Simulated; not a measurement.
# S4SbCu3, PBE: a self-consistent calculation at fixed positions

Program: an electronic-structure code (development build), plane waves with its own PAW datasets. The cell is disordered. It was generated, and needn't be a real material.

## Input

Lengths are in Å, energies in eV and positions fractional. Keys for the starting density, mixing and convergence are left out.

```yaml
crystal:
  lattice:
    - [4.80122, -1.280588, -1.10491]
    - [0.199694, 5.57995, -0.742832]
    - [0.407444, -0.895435, 6.139007]
  atoms:
    - { symbol: S, position: [0.012756, 0.09057, 0.739018] }
    - { symbol: S, position: [0.828635, 0.238203, 0.108057] }
    - { symbol: S, position: [0.710041, 0.935394, 0.343958] }
    - { symbol: S, position: [0.052032, 0.760779, 0.022508] }
    - { symbol: Sb, position: [0.461901, 0.869286, 0.71019] }
    - { symbol: Cu, position: [0.356033, 0.267528, 0.341106] }
    - { symbol: Cu, position: [0.931583, 0.481295, 0.569027] }
    - { symbol: Cu, position: [0.468798, 0.508221, 0.984821] }
kpoints:
  mp_grid: { grid: [4, 4, 3], shift: [0.5, 0.5, 0.0] }
magnetization:
  spin_polarized: false
scf:
  occupations: { method: fermi_dirac }
  lower_state_search: "off"
hamiltonian:
  pseudopotentials: { kind: paw }
  xc: pbe
basis:
  ecutwfc: 420
```

## Result

- Free energy: -29962.8947 eV per cell, -3745.3618 eV per atom (its zero depends on the PAW datasets)
- Energy extrapolated to zero smearing: -29962.8152 eV per cell
- Valence electrons: 96
- k-points at the start of the run: 24
- Spin: not polarised

Electrons near each atom are the smooth valence density's integral over a sphere (radii in Å: S 1.32, Sb 1.40, Cu 1.40). The spheres may overlap, only waves up to 11 Å⁻¹ are summed, and the values aren't ionic charges.

| Atom | Electrons |
|---|---|
| S 1 | 5.10 |
| S 2 | 5.02 |
| S 3 | 5.04 |
| S 4 | 5.01 |
| Sb 5 | 12.82 |
| Cu 6 | 17.95 |
| Cu 7 | 18.03 |
| Cu 8 | 18.00 |

Long-wave Fourier components of the smooth valence density, as its integral over the cell times exp(-iG·r), in electrons:

| h k l | d, Å | Re | Im |
|---|---|---|---|
| 0 0 1 | 5.891 | -5.54 | 3.61 |
| 0 1 0 | 5.279 | -19.3 | -9.86 |
| 1 0 0 | 4.922 | -13.7 | -6.12 |
| 0 1 -1 | 4.692 | 15.5 | 9.09 |
| 1 0 -1 | 4.155 | -10.5 | -8.25 |
| 1 -1 0 | 4.097 | 4.71 | 0.25 |
| 1 -1 1 | 3.508 | 11.0 | -12.0 |
| 1 0 1 | 3.487 | -21.8 | 3.50 |
| 0 1 1 | 3.451 | -21.4 | 9.20 |
| 1 1 -1 | 3.295 | 14.3 | 3.64 |
| 1 1 0 | 3.248 | -8.96 | -1.17 |
| 1 -1 -1 | 3.236 | 27.9 | 26.6 |
| 0 1 -2 | 2.980 | -42.7 | -2.74 |
| 0 0 2 | 2.946 | 9.41 | -0.40 |

This state isn't known to be the ground state.
